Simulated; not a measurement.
# Zn2Fe4O8, r2SCAN: a self-consistent calculation at fixed positions

Program: an electronic-structure code (development build), plane waves with its own PAW datasets. The cell matches entry 1010130 of the Crystallography Open Database, at 1.028 times its volume per atom.

## Input

Lengths are in Å, energies in eV and positions fractional. Keys for the starting density, mixing and convergence are left out.

```yaml
crystal:
  lattice:
    - [0.0, 4.2131695, 4.2131695]
    - [4.2131695, 0.0, 4.2131695]
    - [4.2131695, 4.2131695, 0.0]
  atoms:
    - { symbol: Zn, position: [0.0, 0.0, 0.0] }
    - { symbol: Zn, position: [0.25, 0.25, 0.25] }
    - { symbol: Fe, position: [0.625, 0.625, 0.625] }
    - { symbol: Fe, position: [0.125, 0.625, 0.625] }
    - { symbol: Fe, position: [0.625, 0.625, 0.125] }
    - { symbol: Fe, position: [0.625, 0.125, 0.625] }
    - { symbol: O, position: [0.375, 0.375, 0.375] }
    - { symbol: O, position: [0.375, 0.875, 0.875] }
    - { symbol: O, position: [0.375, 0.375, 0.875] }
    - { symbol: O, position: [0.875, 0.375, 0.875] }
    - { symbol: O, position: [0.875, 0.375, 0.375] }
    - { symbol: O, position: [0.875, 0.875, 0.875] }
    - { symbol: O, position: [0.375, 0.875, 0.375] }
    - { symbol: O, position: [0.875, 0.875, 0.375] }
kpoints:
  mp_grid: { grid: [4, 4, 4], shift: [0.0, 0.0, 0.0] }
magnetization:
  spin_polarized: false
scf:
  occupations: { method: fermi_dirac }
  lower_state_search: "off"
hamiltonian:
  pseudopotentials: { kind: paw }
  xc: r2scan
basis:
  ecutwfc: 500
```

## Result

- Free energy: -29136.5429 eV per cell, -2081.1816 eV per atom (its zero depends on the PAW datasets)
- Energy extrapolated to zero smearing: -29136.1766 eV per cell
- Valence electrons: 136
- k-points at the start of the run: 8
- Spin: not polarised

Electrons near each atom are the smooth valence density's integral over a sphere (radii in Å: Zn 1.40, Fe 1.40, O 0.95). The spheres may overlap, only waves up to 11 Å⁻¹ are summed, and the values aren't ionic charges.

| Atom | Electrons |
|---|---|
| Zn 1 | 12.79 |
| Zn 2 | 12.79 |
| Fe 3 | 15.55 |
| Fe 4 | 15.55 |
| Fe 5 | 15.55 |
| Fe 6 | 15.55 |
| O 7 | 5.66 |
| O 8 | 5.66 |
| O 9 | 5.66 |
| O 10 | 5.66 |
| O 11 | 5.66 |
| O 12 | 5.66 |
| O 13 | 5.66 |
| O 14 | 5.66 |

Long-wave Fourier components of the smooth valence density, as its integral over the cell times exp(-iG·r), in electrons:

| h k l | d, Å | Re | Im |
|---|---|---|---|
| 0 0 1 | 4.865 | -9.20 | 9.20 |
| 0 1 0 | 4.865 | -9.20 | 9.20 |
| 1 0 0 | 4.865 | -9.20 | 9.20 |
| 1 1 1 | 4.865 | -9.20 | -9.20 |
| 1 2 1 | 2.979 | 16.7 | 0.00 |
| 2 1 1 | 2.979 | 16.7 | 0.00 |
| 0 1 -1 | 2.979 | 16.7 | 0.00 |
| 1 0 -1 | 2.979 | 16.7 | 0.00 |
| 1 1 2 | 2.979 | 16.7 | 0.00 |
| 1 -1 0 | 2.979 | 16.7 | 0.00 |
| 0 1 2 | 2.541 | 22.1 | 22.1 |
| 0 2 1 | 2.541 | 22.1 | 22.1 |
| 1 0 2 | 2.541 | 22.1 | 22.1 |
| 1 1 -1 | 2.541 | 22.1 | -22.1 |

This state isn't known to be the ground state.
